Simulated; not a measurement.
# K2Cu4Se4Hg3Lu3, PBE: a self-consistent calculation at fixed positions

Program: an electronic-structure code (development build), plane waves with its own PAW datasets. The cell is a stack of two films. It was generated, and needn't be a real material.

## Input

Lengths are in Å, energies in eV and positions fractional. Keys for the starting density, mixing and convergence are left out.

```yaml
crystal:
  lattice:
    - [3.781145, -0.020468, 0.056904]
    - [0.030299, -3.878999, -0.085386]
    - [0.383778, 0.576871, 26.032641]
  atoms:
    - { symbol: K, position: [0.879316, 0.052532, 0.045202] }
    - { symbol: K, position: [0.486959, 0.54841, 0.342964] }
    - { symbol: Cu, position: [0.421302, 0.957772, 0.203257] }
    - { symbol: Cu, position: [0.027229, 0.47948, 0.491627] }
    - { symbol: Cu, position: [0.955307, 0.481388, 0.198591] }
    - { symbol: Cu, position: [0.420351, 0.98971, 0.476216] }
    - { symbol: Se, position: [0.45344, 0.509754, 0.132419] }
    - { symbol: Se, position: [0.952185, 0.07735, 0.422389] }
    - { symbol: Se, position: [0.938642, 0.031032, 0.245128] }
    - { symbol: Se, position: [0.437192, 0.579176, 0.562577] }
    - { symbol: Hg, position: [0.294034, 0.373533, 0.694073] }
    - { symbol: Hg, position: [0.324508, 0.336433, 0.840432] }
    - { symbol: Hg, position: [0.267296, 0.474544, 0.960053] }
    - { symbol: Lu, position: [0.824798, 0.872716, 0.626086] }
    - { symbol: Lu, position: [0.768915, 0.918791, 0.768614] }
    - { symbol: Lu, position: [0.811774, 0.876261, 0.888143] }
kpoints:
  mp_grid: { grid: [5, 5, 1], shift: [0.0, 0.0, 0.0] }
magnetization:
  spin_polarized: false
scf:
  occupations: { method: fermi_dirac }
  lower_state_search: "off"
hamiltonian:
  pseudopotentials: { kind: paw }
  xc: pbe
basis:
  ecutwfc: 420
```

## Result

- Free energy: -137095.3777 eV per cell, -8568.4611 eV per atom (its zero depends on the PAW datasets)
- Energy extrapolated to zero smearing: -137095.2645 eV per cell
- Valence electrons: 293
- k-points at the start of the run: 13
- Spin: not polarised

Electrons near each atom are the smooth valence density's integral over a sphere (radii in Å: K 1.40, Cu 1.40, Se 1.40, Hg 1.40, Lu 1.40). The spheres may overlap, only waves up to 11 Å⁻¹ are summed, and the values aren't ionic charges.

| Atom | Electrons |
|---|---|
| K 1 | 7.86 |
| K 2 | 7.83 |
| Cu 3 | 19.02 |
| Cu 4 | 18.52 |
| Cu 5 | 18.89 |
| Cu 6 | 18.58 |
| Se 7 | 14.99 |
| Se 8 | 15.16 |
| Se 9 | 15.57 |
| Se 10 | 15.15 |
| Hg 11 | 18.62 |
| Hg 12 | 18.78 |
| Hg 13 | 18.59 |
| Lu 14 | 22.85 |
| Lu 15 | 22.76 |
| Lu 16 | 22.87 |

Long-wave Fourier components of the smooth valence density, as its integral over the cell times exp(-iG·r), in electrons:

| h k l | d, Å | Re | Im |
|---|---|---|---|
| 0 0 1 | 26.005 | -12.5 | 19.9 |
| 0 0 2 | 13.002 | -13.4 | -5.76 |
| 0 0 3 | 8.668 | -63.1 | 28.9 |
| 0 0 4 | 6.501 | 13.7 | 55.3 |
| 0 0 5 | 5.201 | 15.5 | -24.3 |
| 0 0 6 | 4.334 | 8.87 | -4.86 |
| 0 1 0 | 3.876 | 10.9 | 10.9 |
| 0 1 -1 | 3.859 | -0.71 | -9.90 |
| 0 1 1 | 3.809 | -21.5 | 0.12 |
| 1 0 0 | 3.780 | 7.38 | 2.26 |
| 0 1 -2 | 3.760 | -34.1 | -18.8 |
| 1 0 1 | 3.756 | -17.8 | -5.25 |
| 1 0 -1 | 3.724 | 7.60 | 5.43 |
| 0 0 7 | 3.715 | -31.0 | -29.1 |

This state isn't known to be the ground state.
